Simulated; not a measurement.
# SrHfO3, a composed functional: a self-consistent calculation at fixed positions

Program: an electronic-structure code (development build), plane waves with its own PAW datasets. The cell is strained, with displaced atoms. It was generated, and needn't be a real material.

## Input

Lengths are in Å, energies in eV and positions fractional. Keys for the starting density, mixing and convergence are left out.

```yaml
crystal:
  lattice:
    - [4.037865, 0.004007, 0.071715]
    - [0.004007, 4.053407, -0.039239]
    - [0.071715, -0.039239, 4.036307]
  atoms:
    - { symbol: Sr, position: [0.9776, 0.022712, 0.93113] }
    - { symbol: Hf, position: [0.535847, 0.470028, 0.475122] }
    - { symbol: O, position: [0.484202, 0.480482, 0.013756] }
    - { symbol: O, position: [0.031447, 0.499963, 0.500935] }
    - { symbol: O, position: [0.469314, 0.01722, 0.51267] }
kpoints:
  mp_grid: { grid: [5, 5, 5], shift: [0.5, 0.5, 0.5] }
magnetization:
  spin_polarized: false
scf:
  occupations: { method: methfessel_paxton, width: 0.0131 }
  lower_state_search: "off"
hamiltonian:
  pseudopotentials: { kind: paw }
  xc: { exchange: { b88: 0.17, slater: 0.83 }, correlation: lda }
basis:
  ecutwfc: 420
```

## Result

- Free energy: -20694.8124 eV per cell, -4138.9625 eV per atom (its zero depends on the PAW datasets)
- Energy extrapolated to zero smearing: -20694.8124 eV per cell
- Valence electrons: 54
- k-points at the start of the run: 63
- Spin: not polarised

Electrons near each atom are the smooth valence density's integral over a sphere (radii in Å: Sr 1.40, Hf 1.40, O 0.95). The spheres may overlap, only waves up to 11 Å⁻¹ are summed, and the values aren't ionic charges.

| Atom | Electrons |
|---|---|
| Sr 1 | 8.05 |
| Hf 2 | 25.12 |
| O 3 | 5.80 |
| O 4 | 5.78 |
| O 5 | 5.81 |

Long-wave Fourier components of the smooth valence density, as the integral over the cell of the density times exp(-iG·r), in electrons:

| h k l | d, Å | Re | Im |
|---|---|---|---|
| 0 1 0 | 4.053 | -19.1 | -5.93 |
| 1 0 0 | 4.036 | -18.9 | 2.85 |
| 0 0 1 | 4.034 | -19.7 | -0.54 |
| 1 0 1 | 2.905 | 16.3 | 2.61 |
| 0 1 -1 | 2.887 | 16.3 | -2.65 |
| 1 1 0 | 2.863 | 16.8 | 0.83 |
| 1 -1 0 | 2.856 | 15.5 | -6.13 |
| 0 1 1 | 2.832 | 15.6 | 7.55 |
| 1 0 -1 | 2.804 | 15.2 | -6.26 |
| 1 -1 1 | 2.375 | -0.50 | 5.55 |
| 1 1 1 | 2.348 | -0.35 | -0.60 |
| 1 1 -1 | 2.322 | -0.40 | 2.44 |
| 1 -1 -1 | 2.289 | 1.68 | 8.07 |
| 0 2 0 | 2.026 | 23.0 | 3.95 |

This state isn't known to be the ground state.
